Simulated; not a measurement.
# O4Tl2Pb2, a composed functional: a self-consistent calculation at fixed positions

Program: an electronic-structure code (development build), plane waves with its own PAW datasets. The cell is a known structure type with other elements put in, at an estimated volume. It was generated, and needn't be a real material.

## Input

Lengths are in Å, energies in eV and positions fractional. Keys for the starting density, mixing and convergence are left out.

```yaml
crystal:
  lattice:
    - [2.940019, 5.092257, 0.0]
    - [-2.940019, 5.092257, 0.0]
    - [-2.940019, 1.697416, 5.052512]
  atoms:
    - { symbol: O, position: [0.5, 0.5, 0.0] }
    - { symbol: O, position: [0.0, 0.5, 0.0] }
    - { symbol: O, position: [0.5, 0.0, 0.0] }
    - { symbol: O, position: [0.5, 0.0, 0.5] }
    - { symbol: Tl, position: [0.123, 0.754, 0.369] }
    - { symbol: Tl, position: [0.877, 0.246, 0.631] }
    - { symbol: Pb, position: [0.381, 0.238, 0.143] }
    - { symbol: Pb, position: [0.619, 0.762, 0.857] }
kpoints:
  mp_grid: { grid: [4, 4, 4], shift: [0.0, 0.0, 0.5] }
magnetization:
  spin_polarized: false
scf:
  occupations: { method: fermi_dirac }
  lower_state_search: "off"
hamiltonian:
  pseudopotentials: { kind: paw }
  xc: { exchange: r2scan, correlation: pbesol }
basis:
  ecutwfc: 500
```

## Result

- Free energy: -49083.9075 eV per cell, -6135.4884 eV per atom (its zero depends on the PAW datasets)
- Energy extrapolated to zero smearing: -49083.8763 eV per cell
- Valence electrons: 78
- k-points at the start of the run: 10
- Spin: not polarised

Electrons near each atom are the smooth valence density's integral over a sphere (radii in Å: O 0.95, Tl 1.40, Pb 1.40). The spheres may overlap, only waves up to 11 Å⁻¹ are summed, and the values aren't ionic charges.

| Atom | Electrons |
|---|---|
| O 1 | 5.99 |
| O 2 | 5.99 |
| O 3 | 5.99 |
| O 4 | 6.04 |
| Tl 5 | 11.17 |
| Tl 6 | 11.17 |
| Pb 7 | 13.57 |
| Pb 8 | 13.57 |

Long-wave Fourier components of the smooth valence density, as its integral over the cell times exp(-iG·r), in electrons:

| h k l | d, Å | Re | Im |
|---|---|---|---|
| 0 0 1 | 5.053 | 10.8 | 0.00 |
| 1 0 0 | 4.827 | -12.2 | 0.00 |
| 0 1 1 | 4.827 | -12.2 | 0.00 |
| 1 1 0 | 4.827 | -12.2 | 0.00 |
| 0 1 0 | 4.227 | 1.90 | 0.00 |
| 1 0 -1 | 4.227 | 1.90 | 0.00 |
| 1 1 1 | 4.227 | 1.90 | 0.00 |
| 1 0 1 | 3.040 | -28.8 | 0.00 |
| 0 1 2 | 3.040 | -28.8 | 0.00 |
| 1 1 -1 | 3.040 | -28.8 | 0.00 |
| 1 -1 -1 | 2.940 | 28.0 | 0.00 |
| 1 2 1 | 2.940 | 28.0 | 0.00 |
| 2 1 0 | 2.940 | 28.0 | 0.00 |
| 0 1 -1 | 2.605 | -6.54 | 0.00 |

This state isn't known to be the ground state.
